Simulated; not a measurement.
# Ge2Co2Sn2, a composed functional: a self-consistent calculation at fixed positions

Program: an electronic-structure code (development build), plane waves with its own PAW datasets. The cell is a known structure type with other elements put in, at an estimated volume. It was generated, and needn't be a real material.

## Input

Lengths are in Å, energies in eV and positions fractional. Keys for the starting density, mixing and convergence are left out.

```yaml
crystal:
  lattice:
    - [4.49494829, 0.0, 0.0]
    - [-2.24747414, 3.89274418, 0.0]
    - [0.0, 0.0, 5.65163941]
  atoms:
    - { symbol: Ge, position: [0.3333, 0.6667, 0.75] }
    - { symbol: Ge, position: [0.6666, 0.3333, 0.25] }
    - { symbol: Co, position: [0.3333, 0.6667, 0.25] }
    - { symbol: Co, position: [0.6666, 0.3333, 0.75] }
    - { symbol: Sn, position: [0.0, 0.0, 0.0] }
    - { symbol: Sn, position: [0.0, 0.0, 0.5] }
kpoints:
  mp_grid: { grid: [5, 5, 3], shift: [0.0, 0.0, 0.5] }
magnetization:
  spin_polarized: false
scf:
  occupations: { method: fermi_dirac }
  lower_state_search: "off"
hamiltonian:
  pseudopotentials: { kind: paw }
  xc: { exchange: { b88: 0.79, rpw86: 0.21 }, correlation: pbe }
basis:
  ecutwfc: 420
```

## Result

- Free energy: -30992.6781 eV per cell, -5165.4463 eV per atom (its zero depends on the PAW datasets)
- Energy extrapolated to zero smearing: -30992.5764 eV per cell
- Valence electrons: 90
- k-points at the start of the run: 18
- Spin: not polarised

Electrons near each atom are the smooth valence density's integral over a sphere (radii in Å: Ge 1.40, Co 1.39, Sn 1.40). The spheres may overlap, only waves up to 11 Å⁻¹ are summed, and the values aren't ionic charges.

| Atom | Electrons |
|---|---|
| Ge 1 | 12.96 |
| Ge 2 | 12.96 |
| Co 3 | 16.57 |
| Co 4 | 16.57 |
| Sn 5 | 12.31 |
| Sn 6 | 12.31 |

Long-wave Fourier components of the smooth valence density, as its integral over the cell times exp(-iG·r), in electrons:

| h k l | d, Å | Re | Im |
|---|---|---|---|
| 0 1 0 | 3.893 | -5.42 | 0.00 |
| 1 -1 0 | 3.893 | -5.44 | -0.01 |
| 1 0 0 | 3.893 | -5.44 | -0.01 |
| 0 1 1 | 3.206 | 5.28 | 0.00 |
| 0 1 -1 | 3.206 | -5.28 | 0.00 |
| 1 -1 1 | 3.206 | 5.28 | 0.00 |
| 1 -1 -1 | 3.206 | -5.28 | 0.00 |
| 1 0 1 | 3.206 | -5.28 | 0.00 |
| 1 0 -1 | 3.206 | 5.28 | 0.00 |
| 0 0 2 | 2.826 | -27.7 | 0.00 |
| 0 1 2 | 2.287 | 31.1 | 0.00 |
| 0 1 -2 | 2.287 | 31.1 | 0.00 |
| 1 0 2 | 2.287 | 31.1 | 0.01 |
| 1 0 -2 | 2.287 | 31.1 | 0.01 |

This state isn't known to be the ground state.
